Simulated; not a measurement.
# F4P2N2, RPBE: a self-consistent calculation at fixed positions

Program: an electronic-structure code (development build), plane waves with its own PAW datasets. The cell is strained, with displaced atoms. It was generated, and needn't be a real material.

## Input

Lengths are in Å, energies in eV and positions fractional. Keys for the starting density, mixing and convergence are left out.

```yaml
crystal:
  lattice:
    - [4.384401, 2.608106, 0.060688]
    - [4.445456, -2.706725, 0.042699]
    - [-0.057821, -0.01625, -4.920186]
  atoms:
    - { symbol: F, position: [0.43212, 0.851517, 0.943286] }
    - { symbol: F, position: [0.585556, 0.165085, 0.445026] }
    - { symbol: F, position: [0.186779, 0.570615, 0.940592] }
    - { symbol: F, position: [0.822559, 0.44694, 0.429691] }
    - { symbol: P, position: [0.139099, 0.857802, 0.989399] }
    - { symbol: P, position: [0.888968, 0.122943, 0.498752] }
    - { symbol: "N", position: [0.880776, 0.083226, 0.773275] }
    - { symbol: "N", position: [0.105016, 0.917475, 0.309357] }
kpoints:
  mp_grid: { grid: [4, 4, 4], shift: [0.5, 0.0, 0.0] }
magnetization:
  spin_polarized: false
scf:
  occupations: { method: fermi_dirac }
  lower_state_search: "off"
hamiltonian:
  pseudopotentials: { kind: paw }
  xc: rpbe
basis:
  ecutwfc: 420
```

## Result

- Free energy: -5530.4671 eV per cell, -691.3084 eV per atom (its zero depends on the PAW datasets)
- Energy extrapolated to zero smearing: -5530.4671 eV per cell
- Valence electrons: 48
- k-points at the start of the run: 32
- Spin: not polarised

Electrons near each atom are the smooth valence density's integral over a sphere (radii in Å: F 0.96, P 1.39, N 1.02). The spheres may overlap, only waves up to 11 Å⁻¹ are summed, and the values aren't ionic charges.

| Atom | Electrons |
|---|---|
| F 1 | 6.88 |
| F 2 | 6.94 |
| F 3 | 6.95 |
| F 4 | 6.82 |
| P 5 | 10.11 |
| P 6 | 10.84 |
| N 7 | 5.64 |
| N 8 | 5.58 |

Long-wave Fourier components of the smooth valence density, as its integral over the cell times exp(-iG·r), in electrons:

| h k l | d, Å | Re | Im |
|---|---|---|---|
| 0 0 1 | 4.919 | -1.04 | 0.04 |
| 0 1 0 | 4.599 | 6.87 | 0.41 |
| 1 0 0 | 4.507 | 4.72 | 0.55 |
| 1 1 0 | 4.413 | 12.3 | 0.35 |
| 0 1 -1 | 3.370 | 0.98 | 13.7 |
| 1 0 -1 | 3.353 | -2.59 | -15.5 |
| 0 1 1 | 3.349 | -1.73 | 15.5 |
| 1 1 -1 | 3.324 | 0.84 | 0.00 |
| 1 0 1 | 3.294 | -0.25 | -16.1 |
| 1 1 1 | 3.247 | -3.06 | 0.51 |
| 1 -1 0 | 2.657 | -14.1 | -0.06 |
| 1 2 0 | 2.599 | 11.6 | -0.44 |
| 2 1 0 | 2.549 | 10.6 | -0.23 |
| 0 0 2 | 2.459 | 10.5 | 16.1 |

This state isn't known to be the ground state.
